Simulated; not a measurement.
# Lu2I2O2, a composed functional: a self-consistent calculation at fixed positions

Program: an electronic-structure code (development build), plane waves with its own PAW datasets. The cell is strained, with displaced atoms. It was generated, and needn't be a real material.

## Input

Lengths are in Å, energies in eV and positions fractional. Keys for the starting density, mixing and convergence are left out.

```yaml
crystal:
  lattice:
    - [3.915094, 0.091539, 0.016321]
    - [0.091539, 3.866918, -0.052671]
    - [0.038869, -0.125437, 9.516574]
  atoms:
    - { symbol: Lu, position: [0.744396, 0.765411, 0.391615] }
    - { symbol: Lu, position: [0.22771, 0.259368, 0.607767] }
    - { symbol: I, position: [0.228962, 0.283653, 0.171137] }
    - { symbol: I, position: [0.752208, 0.74702, 0.819528] }
    - { symbol: O, position: [0.735975, 0.264737, 0.489056] }
    - { symbol: O, position: [0.264368, 0.792553, 0.49595] }
kpoints:
  mp_grid: { grid: [5, 5, 2], shift: [0.0, 0.5, 0.0] }
magnetization:
  spin_polarized: false
scf:
  occupations: { method: fermi_dirac, width: 0.0187 }
  lower_state_search: "off"
hamiltonian:
  pseudopotentials: { kind: paw }
  xc: { exchange: { rpw86: 0.81, rpbe: 0.19 }, correlation: lda }
basis:
  ecutwfc: 420
```

## Result

- Free energy: -46156.7883 eV per cell, -7692.7981 eV per atom (its zero depends on the PAW datasets)
- Energy extrapolated to zero smearing: -46156.7883 eV per cell
- Valence electrons: 96
- k-points at the start of the run: 26
- Spin: not polarised

Electrons near each atom are the smooth valence density's integral over a sphere (radii in Å: Lu 1.40, I 1.40, O 0.95). The spheres may overlap, only waves up to 11 Å⁻¹ are summed, and the values aren't ionic charges.

| Atom | Electrons |
|---|---|
| Lu 1 | 23.07 |
| Lu 2 | 22.98 |
| I 3 | 15.17 |
| I 4 | 15.17 |
| O 5 | 5.85 |
| O 6 | 5.86 |

Long-wave Fourier components of the smooth valence density, as its integral over the cell times exp(-iG·r), in electrons:

| h k l | d, Å | Re | Im |
|---|---|---|---|
| 0 0 1 | 9.514 | -34.2 | -0.24 |
| 0 0 2 | 4.757 | 3.60 | 0.09 |
| 1 0 0 | 3.912 | 2.92 | 0.29 |
| 0 1 0 | 3.863 | -1.20 | 0.05 |
| 1 0 1 | 3.630 | 3.00 | 0.22 |
| 0 1 -1 | 3.613 | -5.28 | -0.39 |
| 1 0 -1 | 3.606 | -2.69 | -1.56 |
| 0 1 1 | 3.546 | 0.00 | -0.15 |
| 0 0 3 | 3.171 | -14.3 | -3.12 |
| 0 1 -2 | 3.039 | 51.9 | -5.65 |
| 1 0 2 | 3.035 | -51.7 | -5.19 |
| 1 0 -2 | 3.008 | 48.8 | 2.88 |
| 0 1 2 | 2.960 | -46.5 | 2.91 |
| 1 1 0 | 2.816 | -43.5 | -1.19 |

This state isn't known to be the ground state.
